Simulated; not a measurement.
# LiGd, PBE: a self-consistent calculation at fixed positions

Program: an electronic-structure code (development build), plane waves with its own PAW datasets. The cell is a known structure type with other elements put in, then strained and with its atoms displaced. It was generated, and needn't be a real material.

## Input

Lengths are in Å, energies in eV and positions fractional. Keys for the starting density, mixing and convergence are left out.

```yaml
crystal:
  lattice:
    - [3.323893, -0.006398, -0.028901]
    - [-0.006398, 3.312377, 0.02053]
    - [-0.028901, 0.02053, 3.318154]
  atoms:
    - { symbol: Li, position: [0.484433, 0.566625, 0.520215] }
    - { symbol: Gd, position: [0.057586, 0.042174, 0.969082] }
kpoints:
  mp_grid: { grid: [5, 5, 5], shift: [0.0, 0.0, 0.0] }
magnetization:
  spin_polarized: true
scf:
  occupations: { method: fermi_dirac }
hamiltonian:
  pseudopotentials: { kind: paw }
  xc: pbe
basis:
  ecutwfc: 420
```

## Result

- Free energy: -9535.7806 eV per cell, -4767.8903 eV per atom (its zero depends on the PAW datasets)
- Energy extrapolated to zero smearing: -9535.7422 eV per cell
- Valence electrons: 21
- k-points at the start of the run: 63
- Spin: collinear
- Total spin moment of the cell: about 8.3 μB

Electrons near each atom are the smooth valence density's integral over a sphere (radii in Å: Li 1.40, Gd 1.40). The spheres may overlap, only waves up to 11 Å⁻¹ are summed, and the values aren't ionic charges. The spin moments are the program's own, from other spheres that don't overlap.

| Atom | Electrons | Spin moment, μB |
|---|---|---|
| Li 1 | 3.17 | 0.18 |
| Gd 2 | 15.96 | 7.23 |

Long-wave Fourier components of the smooth valence density, as its integral over the cell times exp(-iG·r), in electrons:

| h k l | d, Å | Re | Im |
|---|---|---|---|
| 1 0 0 | 3.324 | 8.57 | -4.17 |
| 0 0 1 | 3.318 | 9.07 | 2.41 |
| 0 1 0 | 3.312 | 9.03 | -2.14 |
| 1 0 -1 | 2.369 | 8.50 | -3.97 |
| 0 1 1 | 2.359 | 9.48 | -1.39 |
| 1 -1 0 | 2.350 | 9.45 | -0.01 |
| 1 1 0 | 2.342 | 8.04 | -5.24 |
| 0 1 -1 | 2.330 | 8.70 | -4.01 |
| 1 0 1 | 2.328 | 9.49 | -1.39 |
| 1 -1 -1 | 1.937 | 4.81 | -2.63 |
| 1 1 -1 | 1.916 | 2.76 | -4.18 |
| 1 1 1 | 1.910 | 4.22 | -1.93 |
| 1 -1 1 | 1.899 | 4.66 | 0.05 |
| 2 0 0 | 1.662 | 4.75 | -2.79 |

This state isn't known to be the ground state.
